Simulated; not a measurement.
# Se4Al2Sn, PBE: a self-consistent calculation at fixed positions

Program: an electronic-structure code (development build), plane waves with its own PAW datasets. The cell is a known structure type with other elements put in, then strained and with its atoms displaced. It was generated, and needn't be a real material.

## Input

Lengths are in Å, energies in eV and positions fractional. Keys for the starting density, mixing and convergence are left out.

```yaml
crystal:
  lattice:
    - [-0.002232, 5.744991, -0.000917]
    - [5.743858, -0.002232, -0.001651]
    - [2.872347, 2.872231, -5.335196]
  atoms:
    - { symbol: Se, position: [0.351068, 0.3485, 0.80608] }
    - { symbol: Se, position: [0.636959, 0.125537, 0.252305] }
    - { symbol: Se, position: [0.908239, 0.880745, 0.675125] }
    - { symbol: Se, position: [0.14677, 0.585957, 0.264659] }
    - { symbol: Al, position: [0.735417, 0.255795, 0.519041] }
    - { symbol: Al, position: [0.449888, 0.476687, 0.017649] }
    - { symbol: Sn, position: [0.057192, 0.027417, 0.009178] }
kpoints:
  mp_grid: { grid: [4, 4, 4], shift: [0.0, 0.0, 0.5] }
magnetization:
  spin_polarized: false
scf:
  occupations: { method: fermi_dirac }
  lower_state_search: "off"
hamiltonian:
  pseudopotentials: { kind: paw }
  xc: pbe
basis:
  ecutwfc: 420
```

## Result

- Free energy: -28973.3225 eV per cell, -4139.0461 eV per atom (its zero depends on the PAW datasets)
- Energy extrapolated to zero smearing: -28973.2910 eV per cell
- Valence electrons: 84
- k-points at the start of the run: 32
- Spin: not polarised

Electrons near each atom are the smooth valence density's integral over a sphere (radii in Å: Se 1.40, Al 1.40, Sn 1.40). The spheres may overlap, only waves up to 11 Å⁻¹ are summed, and the values aren't ionic charges.

| Atom | Electrons |
|---|---|
| Se 1 | 15.94 |
| Se 2 | 15.16 |
| Se 3 | 14.99 |
| Se 4 | 15.32 |
| Al 5 | 2.19 |
| Al 6 | 2.65 |
| Sn 7 | 12.94 |

Long-wave Fourier components of the smooth valence density, as its integral over the cell times exp(-iG·r), in electrons:

| h k l | d, Å | Re | Im |
|---|---|---|---|
| 0 0 1 | 5.334 | 8.35 | -3.00 |
| 1 0 1 | 5.059 | 3.08 | -9.33 |
| 0 1 1 | 5.059 | 2.40 | -6.04 |
| 1 0 0 | 5.058 | 11.6 | -6.89 |
| 0 1 0 | 5.056 | 9.43 | -8.12 |
| 1 -1 0 | 4.064 | 10.7 | 1.56 |
| 1 1 1 | 4.060 | 8.53 | -8.44 |
| 1 -1 -1 | 3.233 | 2.80 | -43.3 |
| 1 -1 1 | 3.232 | 16.6 | 41.1 |
| 1 1 2 | 3.232 | 8.99 | -47.1 |
| 1 1 0 | 3.230 | 7.47 | 40.8 |
| 0 1 2 | 3.024 | 20.0 | -10.1 |
| 1 0 2 | 3.024 | 19.1 | -10.5 |
| 1 0 -1 | 3.023 | -1.94 | -10.7 |

This state isn't known to be the ground state.
